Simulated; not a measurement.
# Sn4Co4Er4, r2SCAN: a self-consistent calculation at fixed positions

Program: an electronic-structure code (development build), plane waves with its own PAW datasets. The cell is a crystal's, with a point defect. It was generated, and needn't be a real material.

## Input

Lengths are in Å, energies in eV and positions fractional. Keys for the starting density, mixing and convergence are left out.

```yaml
crystal:
  lattice:
    - [7.066922, 0.203783, 0.042469]
    - [0.129007, 4.613378, -0.019583]
    - [0.044526, -0.032432, 7.448696]
  atoms:
    - { symbol: Sn, position: [0.75264, 0.235356, 0.601493] }
    - { symbol: Sn, position: [0.753069, 0.741991, 0.139831] }
    - { symbol: Sn, position: [0.260904, 0.261066, 0.853462] }
    - { symbol: Sn, position: [0.225269, 0.739935, 0.374461] }
    - { symbol: Co, position: [0.131379, 0.236325, 0.546608] }
    - { symbol: Co, position: [0.339325, 0.780377, 0.064393] }
    - { symbol: Er, position: [0.632319, 0.230367, 0.945722] }
    - { symbol: Co, position: [0.880328, 0.721336, 0.465326] }
    - { symbol: Er, position: [0.012791, 0.253621, 0.160131] }
    - { symbol: Er, position: [0.48772, 0.714672, 0.675066] }
    - { symbol: Co, position: [0.481619, 0.27233, 0.323811] }
    - { symbol: Er, position: [0.992014, 0.733119, 0.786822] }
kpoints:
  mp_grid: { grid: [3, 4, 3], shift: [0.0, 0.5, 0.5] }
magnetization:
  spin_polarized: false
scf:
  occupations: { method: fermi_dirac }
  lower_state_search: standard
hamiltonian:
  pseudopotentials: { kind: paw }
  xc: r2scan
basis:
  ecutwfc: 500
```

## Result

- Free energy: -93065.2689 eV per cell, -7755.4391 eV per atom (its zero depends on the PAW datasets)
- Energy extrapolated to zero smearing: -93064.4019 eV per cell
- Valence electrons: 212
- k-points at the start of the run: 18
- Spin: not polarised

Electrons near each atom are the smooth valence density's integral over a sphere (radii in Å: Sn 1.40, Co 1.39, Er 1.40). The spheres may overlap, only waves up to 11 Å⁻¹ are summed, and the values aren't ionic charges.

| Atom | Electrons |
|---|---|
| Sn 1 | 12.56 |
| Sn 2 | 12.51 |
| Sn 3 | 12.64 |
| Sn 4 | 12.50 |
| Co 5 | 16.59 |
| Co 6 | 16.48 |
| Er 7 | 20.32 |
| Co 8 | 16.71 |
| Er 9 | 20.08 |
| Er 10 | 20.08 |
| Co 11 | 16.14 |
| Er 12 | 20.15 |

Long-wave Fourier components of the smooth valence density, as its integral over the cell times exp(-iG·r), in electrons:

| h k l | d, Å | Re | Im |
|---|---|---|---|
| 0 0 1 | 7.448 | -1.54 | 6.71 |
| 1 0 0 | 7.058 | 6.16 | -3.40 |
| 1 0 1 | 5.155 | -16.0 | -1.29 |
| 1 0 -1 | 5.092 | -8.85 | 4.57 |
| 0 1 0 | 4.608 | -5.73 | -0.71 |
| 1 1 0 | 3.963 | 1.14 | 3.08 |
| 0 1 -1 | 3.934 | 17.6 | -6.48 |
| 0 1 1 | 3.902 | -4.18 | -9.64 |
| 1 -1 0 | 3.762 | -1.85 | -5.46 |
| 0 0 2 | 3.724 | 5.27 | -11.1 |
| 2 0 0 | 3.529 | 16.4 | 0.08 |
| 1 1 -1 | 3.500 | 15.6 | -1.87 |
| 1 1 1 | 3.497 | 3.04 | 0.15 |
| 1 -1 1 | 3.377 | -16.8 | 2.86 |

This state isn't known to be the ground state.
